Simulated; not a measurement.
# Mg2SbKSr, r2SCAN: a self-consistent calculation at fixed positions

Program: an electronic-structure code (development build), plane waves with its own PAW datasets. The cell is a crystal's, with a point defect. It was generated, and needn't be a real material.

## Input

Lengths are in Å, energies in eV and positions fractional. Keys for the starting density, mixing and convergence are left out.

```yaml
crystal:
  lattice:
    - [4.856512, -0.013874, -0.004043]
    - [-2.440271, 4.212814, -0.004766]
    - [-0.006736, -0.013056, 8.07455]
  atoms:
    - { symbol: Mg, position: [0.357616, 0.690609, 0.641786] }
    - { symbol: Mg, position: [0.686894, 0.335825, 0.381036] }
    - { symbol: Sb, position: [0.319961, 0.649803, 0.254897] }
    - { symbol: K, position: [0.684631, 0.351488, 0.740733] }
    - { symbol: Sr, position: [0.009951, 0.992168, 0.985663] }
kpoints:
  mp_grid: { grid: [4, 4, 3], shift: [0.0, 0.0, 0.0] }
magnetization:
  spin_polarized: false
scf:
  occupations: { method: fermi_dirac }
  lower_state_search: "off"
hamiltonian:
  pseudopotentials: { kind: paw }
  xc: r2scan
basis:
  ecutwfc: 500
```

## Result

- Free energy: -15448.3210 eV per cell, -3089.6642 eV per atom (its zero depends on the PAW datasets)
- Energy extrapolated to zero smearing: -15448.2685 eV per cell
- Valence electrons: 54
- k-points at the start of the run: 26
- Spin: not polarised

Electrons near each atom are the smooth valence density's integral over a sphere (radii in Å: Mg 1.40, Sb 1.40, K 1.40, Sr 1.40). The spheres may overlap, only waves up to 11 Å⁻¹ are summed, and the values aren't ionic charges.

| Atom | Electrons |
|---|---|
| Mg 1 | 8.88 |
| Mg 2 | 8.79 |
| Sb 3 | 13.15 |
| K 4 | 7.99 |
| Sr 5 | 7.98 |

Long-wave Fourier components of the smooth valence density, as its integral over the cell times exp(-iG·r), in electrons:

| h k l | d, Å | Re | Im |
|---|---|---|---|
| 0 0 1 | 8.075 | -5.06 | -4.05 |
| 1 -1 0 | 4.216 | -11.1 | 4.36 |
| 0 1 0 | 4.206 | -11.1 | 5.08 |
| 1 0 0 | 4.195 | -9.16 | -3.81 |
| 0 0 2 | 4.037 | -12.3 | 1.11 |
| 1 -1 1 | 3.738 | 16.5 | 2.56 |
| 1 -1 -1 | 3.737 | 6.82 | -2.92 |
| 0 1 -1 | 3.735 | 7.63 | -2.97 |
| 1 0 -1 | 3.728 | 16.3 | -2.77 |
| 0 1 1 | 3.725 | 13.6 | 4.43 |
| 1 0 1 | 3.718 | 5.79 | -1.02 |
| 0 1 -2 | 2.917 | 1.37 | -4.36 |
| 1 -1 2 | 2.916 | 21.9 | -5.51 |
| 1 -1 -2 | 2.916 | 0.83 | -5.60 |

This state isn't known to be the ground state.
